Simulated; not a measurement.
# Mg4Sb4Sr2, PBE: a self-consistent calculation at fixed positions

Program: an electronic-structure code (development build), plane waves with its own PAW datasets. The cell is strained, with displaced atoms. It was generated, and needn't be a real material.

## Input

Lengths are in Å, energies in eV and positions fractional. Keys for the starting density, mixing and convergence are left out.

```yaml
crystal:
  lattice:
    - [6.685508, 3.994775, -0.055198]
    - [-2.256867, 4.043903, 0.001074]
    - [4.424314, -0.04956, 7.55366]
  atoms:
    - { symbol: Mg, position: [0.348967, 0.330826, 0.609997] }
    - { symbol: Mg, position: [0.851083, 0.839564, 0.632714] }
    - { symbol: Mg, position: [0.149093, 0.193382, 0.377508] }
    - { symbol: Mg, position: [0.677135, 0.660053, 0.338226] }
    - { symbol: Sb, position: [0.071729, 0.644458, 0.254505] }
    - { symbol: Sb, position: [0.567093, 0.101729, 0.250013] }
    - { symbol: Sb, position: [0.493959, 0.868866, 0.737332] }
    - { symbol: Sb, position: [0.939222, 0.359338, 0.754685] }
    - { symbol: Sr, position: [0.036158, 0.980135, 0.963386] }
    - { symbol: Sr, position: [0.504518, 0.477689, 0.027259] }
kpoints:
  mp_grid: { grid: [3, 4, 3], shift: [0.5, 0.5, 0.0] }
magnetization:
  spin_polarized: false
scf:
  occupations: { method: fermi_dirac }
  lower_state_search: "off"
hamiltonian:
  pseudopotentials: { kind: paw }
  xc: pbe
basis:
  ecutwfc: 420
```

## Result

- Free energy: -40727.6445 eV per cell, -4072.7645 eV per atom (its zero depends on the PAW datasets)
- Energy extrapolated to zero smearing: -40727.6438 eV per cell
- Valence electrons: 120
- k-points at the start of the run: 18
- Spin: not polarised

Electrons near each atom are the smooth valence density's integral over a sphere (radii in Å: Mg 1.40, Sb 1.40, Sr 1.40). The spheres may overlap, only waves up to 11 Å⁻¹ are summed, and the values aren't ionic charges.

| Atom | Electrons |
|---|---|
| Mg 1 | 8.91 |
| Mg 2 | 9.14 |
| Mg 3 | 9.01 |
| Mg 4 | 9.01 |
| Sb 5 | 13.36 |
| Sb 6 | 13.39 |
| Sb 7 | 13.32 |
| Sb 8 | 13.37 |
| Sr 9 | 8.06 |
| Sr 10 | 8.12 |

Long-wave Fourier components of the smooth valence density, as its integral over the cell times exp(-iG·r), in electrons:

| h k l | d, Å | Re | Im |
|---|---|---|---|
| 0 0 1 | 7.581 | -9.18 | -1.07 |
| 1 0 0 | 6.965 | 0.08 | 3.27 |
| 1 0 1 | 6.886 | -3.79 | 3.22 |
| 0 1 0 | 4.428 | 1.57 | 0.68 |
| 0 1 -1 | 4.426 | -2.68 | -1.98 |
| 1 0 -1 | 4.267 | 2.26 | -1.57 |
| 1 0 2 | 4.212 | 1.51 | -0.51 |
| 1 1 0 | 4.031 | -20.8 | 2.75 |
| 1 -1 1 | 3.928 | -26.8 | -1.00 |
| 2 0 1 | 3.892 | -27.1 | 2.65 |
| 0 0 2 | 3.791 | -34.1 | -0.47 |
| 1 1 -1 | 3.569 | 3.61 | -1.88 |
| 1 1 1 | 3.550 | 37.7 | -2.05 |
| 1 -1 0 | 3.499 | 5.38 | 2.41 |

This state isn't known to be the ground state.
